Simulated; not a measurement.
# Mn2Se4Cs4, PBE: a self-consistent calculation at fixed positions

Program: an electronic-structure code (development build), plane waves with its own PAW datasets. The cell is strained, with displaced atoms. It was generated, and needn't be a real material.

## Input

Lengths are in Å, energies in eV and positions fractional. Keys for the starting density, mixing and convergence are left out.

```yaml
crystal:
  lattice:
    - [0.152084, 0.018959, 6.519241]
    - [7.608238, -0.069608, 0.172676]
    - [3.66239, 7.175786, -3.152969]
  atoms:
    - { symbol: Mn, position: [0.274188, 0.981598, 0.996471] }
    - { symbol: Mn, position: [0.757913, 0.010745, 0.98816] }
    - { symbol: Se, position: [0.912346, 0.309232, 0.801073] }
    - { symbol: Se, position: [0.095292, 0.726589, 0.1839] }
    - { symbol: Se, position: [0.611081, 0.078223, 0.188297] }
    - { symbol: Se, position: [0.408683, 0.941813, 0.806482] }
    - { symbol: Cs, position: [0.144514, 0.174813, 0.279803] }
    - { symbol: Cs, position: [0.828732, 0.82734, 0.697274] }
    - { symbol: Cs, position: [0.329158, 0.485458, 0.712317] }
    - { symbol: Cs, position: [0.641523, 0.507732, 0.306039] }
kpoints:
  mp_grid: { grid: [3, 3, 3], shift: [0.5, 0.5, 0.0] }
magnetization:
  spin_polarized: false
scf:
  occupations: { method: cold, width: 0.0147 }
  lower_state_search: "off"
hamiltonian:
  pseudopotentials: { kind: paw }
  xc: pbe
basis:
  ecutwfc: 420
```

## Result

- Free energy: -52361.8323 eV per cell, -5236.1832 eV per atom (its zero depends on the PAW datasets)
- Energy extrapolated to zero smearing: -52361.8323 eV per cell
- Valence electrons: 130
- k-points at the start of the run: 14
- Spin: not polarised

Electrons near each atom are the smooth valence density's integral over a sphere (radii in Å: Mn 1.40, Se 1.40, Cs 1.40). The spheres may overlap, only waves up to 11 Å⁻¹ are summed, and the values aren't ionic charges.

| Atom | Electrons |
|---|---|
| Mn 1 | 14.37 |
| Mn 2 | 14.29 |
| Se 3 | 14.96 |
| Se 4 | 14.99 |
| Se 5 | 15.03 |
| Se 6 | 15.16 |
| Cs 7 | 6.70 |
| Cs 8 | 6.70 |
| Cs 9 | 6.71 |
| Cs 10 | 6.69 |

Long-wave Fourier components of the smooth valence density, as its integral over the cell times exp(-iG·r), in electrons:

| h k l | d, Å | Re | Im |
|---|---|---|---|
| 0 0 1 | 7.219 | 41.7 | 1.99 |
| 0 1 0 | 6.778 | 39.3 | -0.55 |
| 0 1 1 | 6.675 | 41.1 | -0.63 |
| 1 0 0 | 5.952 | -0.35 | 0.98 |
| 1 0 -1 | 5.924 | -1.07 | -0.85 |
| 1 1 0 | 5.063 | -3.74 | 0.65 |
| 1 -1 -1 | 4.837 | -5.57 | 1.90 |
| 1 1 -1 | 4.160 | -27.7 | 8.30 |
| 1 1 1 | 4.131 | 26.3 | -5.64 |
| 0 1 -1 | 4.101 | 26.2 | 1.71 |
| 1 -1 0 | 4.050 | -32.4 | 0.01 |
| 0 1 2 | 4.033 | 28.6 | 2.66 |
| 1 -1 -2 | 3.988 | 22.0 | -1.43 |
| 1 0 1 | 3.883 | -0.28 | -1.33 |

This state isn't known to be the ground state.
